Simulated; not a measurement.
# Br2Ba2H2, PBE: a self-consistent calculation at fixed positions

Program: an electronic-structure code (development build), plane waves with its own PAW datasets. The cell is strained, with displaced atoms. It was generated, and needn't be a real material.

## Input

Lengths are in Å, energies in eV and positions fractional. Keys for the starting density, mixing and convergence are left out.

```yaml
crystal:
  lattice:
    - [4.538963, -0.022182, 0.010465]
    - [-0.022182, 4.515245, -0.005358]
    - [0.017064, -0.008737, 7.324494]
  atoms:
    - { symbol: Br, position: [0.353686, 0.36795, 0.692668] }
    - { symbol: Br, position: [0.716382, 0.79312, 0.373247] }
    - { symbol: Ba, position: [0.2969, 0.21852, 0.223753] }
    - { symbol: Ba, position: [0.754166, 0.71723, 0.766325] }
    - { symbol: H, position: [0.759694, 0.234305, 0.936681] }
    - { symbol: H, position: [0.273501, 0.760956, 0.027608] }
kpoints:
  mp_grid: { grid: [4, 4, 3], shift: [0.5, 0.5, 0.0] }
magnetization:
  spin_polarized: false
scf:
  occupations: { method: gaussian, width: 0.0918 }
  lower_state_search: "off"
hamiltonian:
  pseudopotentials: { kind: paw }
  xc: pbe
basis:
  ecutwfc: 420
```

## Result

- Free energy: -17502.8873 eV per cell, -2917.1479 eV per atom (its zero depends on the PAW datasets)
- Energy extrapolated to zero smearing: -17502.8873 eV per cell
- Valence electrons: 36
- k-points at the start of the run: 24
- Spin: not polarised

Electrons near each atom are the smooth valence density's integral over a sphere (radii in Å: Br 1.40, Ba 1.40, H 0.66). The spheres may overlap, only waves up to 11 Å⁻¹ are summed, and the values aren't ionic charges.

| Atom | Electrons |
|---|---|
| Br 1 | 6.33 |
| Br 2 | 6.20 |
| Ba 3 | 7.35 |
| Ba 4 | 7.57 |
| H 5 | 0.62 |
| H 6 | 0.62 |

Long-wave Fourier components of the smooth valence density, as the integral over the cell of the density times exp(-iG·r), in electrons:

| h k l | d, Å | Re | Im |
|---|---|---|---|
| 0 0 1 | 7.324 | -2.19 | 1.73 |
| 1 0 0 | 4.539 | -5.61 | 1.21 |
| 0 1 0 | 4.515 | -1.85 | 1.19 |
| 1 0 1 | 3.866 | -2.99 | -2.10 |
| 1 0 -1 | 3.850 | 5.49 | -1.88 |
| 0 1 -1 | 3.848 | 3.85 | 3.46 |
| 0 1 1 | 3.840 | -2.94 | -7.34 |
| 0 0 2 | 3.662 | -10.5 | 1.07 |
| 1 -1 0 | 3.217 | 11.7 | -0.65 |
| 1 1 0 | 3.185 | -9.64 | 2.95 |
| 1 -1 1 | 2.951 | -3.64 | -0.07 |
| 1 -1 -1 | 2.940 | -3.39 | -2.23 |
| 1 1 1 | 2.923 | 1.23 | 0.44 |
| 1 1 -1 | 2.919 | 4.37 | -2.96 |

This state isn't known to be the ground state.
